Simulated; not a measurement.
# Te6Mo2Ge2, a composed functional: a self-consistent calculation at fixed positions

Program: an electronic-structure code (development build), plane waves with its own PAW datasets. The cell is a known structure type with other elements put in, then strained and with its atoms displaced. It was generated, and needn't be a real material.

## Input

Lengths are in Å, energies in eV and positions fractional. Keys for the starting density, mixing and convergence are left out.

```yaml
crystal:
  lattice:
    - [6.831192, -0.063978, -0.015066]
    - [-3.471003, 6.315289, -0.069209]
    - [-3.449143, 2.037735, 6.635534]
  atoms:
    - { symbol: Te, position: [0.951704, 0.680747, 0.783015] }
    - { symbol: Te, position: [0.38242, 0.489358, 0.771365] }
    - { symbol: Te, position: [0.538415, 0.065829, 0.750109] }
    - { symbol: Te, position: [0.124074, 0.264711, 0.275763] }
    - { symbol: Te, position: [0.708568, 0.587547, 0.227691] }
    - { symbol: Te, position: [0.501459, 0.968862, 0.226855] }
    - { symbol: Mo, position: [0.33341, 0.633082, 0.005255] }
    - { symbol: Mo, position: [0.691295, 0.371767, 0.97542] }
    - { symbol: Ge, position: [0.040101, 0.93322, 0.18216] }
    - { symbol: Ge, position: [0.97595, 0.052008, 0.83734] }
kpoints:
  mp_grid: { grid: [3, 3, 3], shift: [0.5, 0.5, 0.5] }
magnetization:
  spin_polarized: false
scf:
  occupations: { method: fermi_dirac }
  lower_state_search: "off"
hamiltonian:
  pseudopotentials: { kind: paw }
  xc: { exchange: rpw86, correlation: pbe }
basis:
  ecutwfc: 420
```

## Result

- Free energy: -60830.7785 eV per cell, -6083.0779 eV per atom (its zero depends on the PAW datasets)
- Energy extrapolated to zero smearing: -60830.6341 eV per cell
- Valence electrons: 152
- k-points at the start of the run: 14
- Spin: not polarised

Electrons near each atom are the smooth valence density's integral over a sphere (radii in Å: Te 1.40, Mo 1.40, Ge 1.40). The spheres may overlap, only waves up to 11 Å⁻¹ are summed, and the values aren't ionic charges.

| Atom | Electrons |
|---|---|
| Te 1 | 14.36 |
| Te 2 | 14.40 |
| Te 3 | 14.07 |
| Te 4 | 14.16 |
| Te 5 | 14.34 |
| Te 6 | 14.06 |
| Mo 7 | 12.86 |
| Mo 8 | 12.98 |
| Ge 9 | 13.20 |
| Ge 10 | 12.85 |

Long-wave Fourier components of the smooth valence density, as its integral over the cell times exp(-iG·r), in electrons:

| h k l | d, Å | Re | Im |
|---|---|---|---|
| 0 0 1 | 6.652 | 42.6 | 0.82 |
| 0 1 0 | 6.036 | 0.69 | 3.48 |
| 1 -1 -1 | 5.774 | -0.70 | 5.91 |
| 1 0 0 | 5.681 | -3.47 | 1.41 |
| 0 1 1 | 5.255 | -6.86 | -1.96 |
| 1 -1 0 | 5.190 | 12.5 | -4.74 |
| 1 0 -1 | 5.151 | -0.27 | 7.02 |
| 0 1 -1 | 3.956 | -6.28 | 12.4 |
| 1 -1 -2 | 3.833 | -8.92 | -0.55 |
| 1 0 1 | 3.794 | -1.44 | -0.63 |
| 1 -2 -1 | 3.599 | 15.1 | -5.66 |
| 1 1 0 | 3.541 | 7.88 | 1.30 |
| 2 -1 -1 | 3.415 | 8.60 | 6.85 |
| 1 -1 1 | 3.344 | 1.20 | -10.3 |

This state isn't known to be the ground state.
